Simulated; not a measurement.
# Pd2Cs4Cl12, a composed functional: a self-consistent calculation at fixed positions

Program: an electronic-structure code (development build), plane waves with its own PAW datasets. The cell is a slab in vacuum. It was generated, and needn't be a real material.

## Input

Lengths are in Å, energies in eV and positions fractional. Keys for the starting density, mixing and convergence are left out.

```yaml
crystal:
  lattice:
    - [7.285056, 0.0, 0.0]
    - [0.091072, 10.491909, 0.0]
    - [0.0, 0.0, 15.964168]
  atoms:
    - { symbol: Pd, position: [0.110562, 0.10693, 0.052381] }
    - { symbol: Pd, position: [0.585967, 0.592315, 0.277646] }
    - { symbol: Cs, position: [0.612803, 0.362054, 0.05128] }
    - { symbol: Cs, position: [0.084817, 0.839772, 0.275001] }
    - { symbol: Cs, position: [0.607063, 0.867238, 0.053802] }
    - { symbol: Cs, position: [0.081332, 0.343152, 0.279297] }
    - { symbol: Cl, position: [0.326622, 0.103127, 0.159694] }
    - { symbol: Cl, position: [0.806132, 0.583355, 0.383736] }
    - { symbol: Cl, position: [0.829783, 0.600633, 0.173178] }
    - { symbol: Cl, position: [0.299456, 0.079438, 0.400165] }
    - { symbol: Cl, position: [0.369672, 0.600254, 0.175113] }
    - { symbol: Cl, position: [0.84517, 0.079133, 0.407797] }
    - { symbol: Cl, position: [0.87271, 0.101353, 0.159156] }
    - { symbol: Cl, position: [0.339354, 0.585423, 0.383278] }
    - { symbol: Cl, position: [0.116636, 0.340367, 0.051521] }
    - { symbol: Cl, position: [0.586576, 0.817764, 0.281838] }
    - { symbol: Cl, position: [0.102115, 0.881558, 0.054194] }
    - { symbol: Cl, position: [0.584222, 0.363862, 0.281535] }
kpoints:
  mp_grid: { grid: [3, 2, 1], shift: [0.5, 0.0, 0.0] }
magnetization:
  spin_polarized: false
scf:
  occupations: { method: methfessel_paxton, width: 0.0524 }
  lower_state_search: "off"
hamiltonian:
  pseudopotentials: { kind: paw }
  xc:
    exchange: { pbe: { weight: 1.0, kappa: 0.661, mu: 0.26 } }
    correlation: lda
basis:
  ecutwfc: 420
```

## Result

- Free energy: -50437.3008 eV per cell, -2802.0723 eV per atom (its zero depends on the PAW datasets)
- Energy extrapolated to zero smearing: -50437.3006 eV per cell
- Valence electrons: 156
- k-points at the start of the run: 4
- Spin: not polarised

Electrons near each atom are the smooth valence density's integral over a sphere (radii in Å: Pd 1.40, Cs 1.40, Cl 1.28). The spheres may overlap, only waves up to 11 Å⁻¹ are summed, and the values aren't ionic charges.

| Atom | Electrons |
|---|---|
| Pd 1 | 17.12 |
| Pd 2 | 17.31 |
| Cs 3 | 6.67 |
| Cs 4 | 6.69 |
| Cs 5 | 6.67 |
| Cs 6 | 6.69 |
| Cl 7 | 6.17 |
| Cl 8 | 6.18 |
| Cl 9 | 6.19 |
| Cl 10 | 5.95 |
| Cl 11 | 6.26 |
| Cl 12 | 5.93 |
| Cl 13 | 6.16 |
| Cl 14 | 6.11 |
| Cl 15 | 6.16 |
| Cl 16 | 6.17 |
| Cl 17 | 6.18 |
| Cl 18 | 6.16 |

Long-wave Fourier components of the smooth valence density, as its integral over the cell times exp(-iG·r), in electrons:

| h k l | d, Å | Re | Im |
|---|---|---|---|
| 0 0 1 | 15.964 | 28.8 | -104 |
| 0 1 0 | 10.492 | -1.06 | -1.18 |
| 0 1 1 | 8.768 | 24.1 | -1.00 |
| 0 1 -1 | 8.768 | 8.66 | -25.5 |
| 0 0 2 | 7.982 | -13.3 | -9.29 |
| 1 0 0 | 7.285 | -0.34 | -2.15 |
| 1 0 1 | 6.627 | 17.3 | -2.15 |
| 1 0 -1 | 6.627 | 8.97 | -19.1 |
| 0 1 2 | 6.353 | 17.9 | -36.1 |
| 0 1 -2 | 6.353 | 40.2 | -5.41 |
| 1 1 0 | 6.008 | 13.7 | -37.6 |
| 1 -1 0 | 5.960 | 40.8 | 0.52 |
| 1 1 1 | 5.623 | -23.5 | -22.3 |
| 1 1 -1 | 5.623 | 25.4 | -2.04 |

This state isn't known to be the ground state.
